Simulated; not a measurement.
# In3TbHoGa3, a composed functional: a self-consistent calculation at fixed positions

Program: an electronic-structure code (development build), plane waves with its own PAW datasets. The cell is a stack of two films. It was generated, and needn't be a real material.

## Input

Lengths are in Å, energies in eV and positions fractional. Keys for the starting density, mixing and convergence are left out.

```yaml
crystal:
  lattice:
    - [4.357158, 0.010241, -0.032391]
    - [0.010241, 4.308303, -0.06703]
    - [-0.071347, -0.147649, 9.395958]
  atoms:
    - { symbol: In, position: [0.145755, 0.75569, 0.376761] }
    - { symbol: In, position: [0.139791, 0.307117, 0.137445] }
    - { symbol: In, position: [0.632443, 0.27663, 0.360322] }
    - { symbol: Tb, position: [0.638286, 0.814153, 0.129262] }
    - { symbol: Ho, position: [0.67681, 0.065002, 0.650323] }
    - { symbol: Ga, position: [0.178482, 0.587082, 0.648631] }
    - { symbol: Ga, position: [0.68205, 0.604462, 0.842032] }
    - { symbol: Ga, position: [0.204074, 0.055539, 0.8594] }
kpoints:
  mp_grid: { grid: [4, 4, 2], shift: [0.5, 0.0, 0.5] }
magnetization:
  spin_polarized: false
scf:
  occupations: { method: fermi_dirac, width: 0.0835 }
  lower_state_search: standard
hamiltonian:
  pseudopotentials: { kind: paw }
  xc: { exchange: r2scan, correlation: pbe }
basis:
  ecutwfc: 500
```

## Result

- Free energy: -49480.9934 eV per cell, -6185.1242 eV per atom (its zero depends on the PAW datasets)
- Energy extrapolated to zero smearing: -49480.8054 eV per cell
- Valence electrons: 118
- k-points at the start of the run: 16
- Spin: not polarised

Electrons near each atom are the smooth valence density's integral over a sphere (radii in Å: In 1.40, Tb 1.40, Ho 1.40, Ga 1.40). The spheres may overlap, only waves up to 11 Å⁻¹ are summed, and the values aren't ionic charges.

| Atom | Electrons |
|---|---|
| In 1 | 11.55 |
| In 2 | 11.64 |
| In 3 | 11.62 |
| Tb 4 | 16.92 |
| Ho 5 | 19.00 |
| Ga 6 | 12.02 |
| Ga 7 | 12.02 |
| Ga 8 | 11.92 |

Long-wave Fourier components of the smooth valence density, as its integral over the cell times exp(-iG·r), in electrons:

| h k l | d, Å | Re | Im |
|---|---|---|---|
| 0 0 1 | 9.392 | -0.64 | 6.03 |
| 0 0 2 | 4.696 | -19.2 | -10.8 |
| 1 0 0 | 4.357 | -7.86 | 7.73 |
| 0 1 0 | 4.307 | 8.57 | 6.19 |
| 1 0 -1 | 3.975 | 0.52 | 0.16 |
| 0 1 -1 | 3.962 | 0.50 | -0.76 |
| 1 0 1 | 3.930 | -3.23 | -0.98 |
| 0 1 1 | 3.869 | 1.06 | 8.73 |
| 0 1 -2 | 3.224 | -0.80 | 6.54 |
| 1 0 -2 | 3.218 | -5.95 | -7.34 |
| 1 0 2 | 3.170 | 11.0 | -0.56 |
| 0 0 3 | 3.131 | 1.08 | -8.14 |
| 0 1 2 | 3.126 | 0.71 | -4.79 |
| 1 1 0 | 3.070 | -8.14 | 7.38 |

This state isn't known to be the ground state.
